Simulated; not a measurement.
# Pr2Fe2Si4, PBE: a self-consistent calculation at fixed positions

Program: an electronic-structure code (development build), plane waves with its own PAW datasets. The cell matches entry 1008441 of the Crystallography Open Database, at 1.010 times its volume per atom.

## Input

Lengths are in Å, energies in eV and positions fractional. Keys for the starting density, mixing and convergence are left out.

```yaml
crystal:
  lattice:
    - [2.05801563, 8.54705979, 0.0]
    - [2.05801563, -8.54705979, 0.0]
    - [0.0, 0.0, -4.02875494]
  atoms:
    - { symbol: Pr, position: [0.1039, 0.8961, 0.75], spin: 2.0 }
    - { symbol: Pr, position: [0.8961, 0.1039, 0.25], spin: 2.0 }
    - { symbol: Fe, position: [0.7507, 0.2493, 0.75], spin: 4.0 }
    - { symbol: Fe, position: [0.2493, 0.7507, 0.25], spin: 4.0 }
    - { symbol: Si, position: [0.4642, 0.5358, 0.75] }
    - { symbol: Si, position: [0.5358, 0.4642, 0.25] }
    - { symbol: Si, position: [0.32, 0.68, 0.75] }
    - { symbol: Si, position: [0.68, 0.32, 0.25] }
kpoints:
  mp_grid: { grid: [5, 5, 5], shift: [0.0, 0.0, 0.0] }
magnetization:
  spin_polarized: true
scf:
  occupations: { method: gaussian, width: 0.0539 }
hamiltonian:
  pseudopotentials: { kind: paw }
  xc: pbe
basis:
  ecutwfc: 420
```

## Result

- Free energy: -25378.3645 eV per cell, -3172.2956 eV per atom (its zero depends on the PAW datasets)
- Energy extrapolated to zero smearing: -25378.3530 eV per cell
- Valence electrons: 74
- k-points at the start of the run: 27
- Spin: collinear
- Total spin moment of the cell: about 2.9 μB

Electrons near each atom are the smooth valence density's integral over a sphere (radii in Å: Pr 1.40, Fe 1.40, Si 1.40). The spheres may overlap, only waves up to 11 Å⁻¹ are summed, and the values aren't ionic charges. The spin moments are the program's own, from other spheres that don't overlap.

| Atom | Electrons | Spin moment, μB |
|---|---|---|
| Pr 1 | 10.48 | 2.02 |
| Pr 2 | 10.48 | 2.02 |
| Fe 3 | 15.91 | -0.81 |
| Fe 4 | 15.91 | -0.81 |
| Si 5 | 3.58 | 0.00 |
| Si 6 | 3.58 | 0.00 |
| Si 7 | 3.70 | 0.03 |
| Si 8 | 3.70 | 0.03 |

Long-wave Fourier components of the smooth valence density, as its integral over the cell times exp(-iG·r), in electrons:

| h k l | d, Å | Re | Im |
|---|---|---|---|
| 1 -1 0 | 8.547 | -22.7 | 0.00 |
| 2 -2 0 | 4.274 | 14.5 | 0.00 |
| 0 1 0 | 4.002 | 7.09 | 0.00 |
| 1 0 0 | 4.002 | 7.09 | 0.00 |
| 1 -1 1 | 3.644 | 9.44 | 0.00 |
| 1 -1 -1 | 3.644 | -9.44 | 0.00 |
| 1 -2 0 | 3.337 | -4.63 | 0.00 |
| 2 -1 0 | 3.337 | -4.63 | 0.00 |
| 2 -2 1 | 2.932 | 6.22 | 0.00 |
| 2 -2 -1 | 2.932 | -6.22 | 0.00 |
| 3 -3 0 | 2.849 | -27.4 | 0.00 |
| 0 1 1 | 2.839 | 13.9 | 0.00 |
| 0 1 -1 | 2.839 | -13.9 | 0.00 |
| 1 0 1 | 2.839 | -13.9 | 0.00 |

This state isn't known to be the ground state. An open f shell has many self-consistent states, and a run often ends in a higher one.
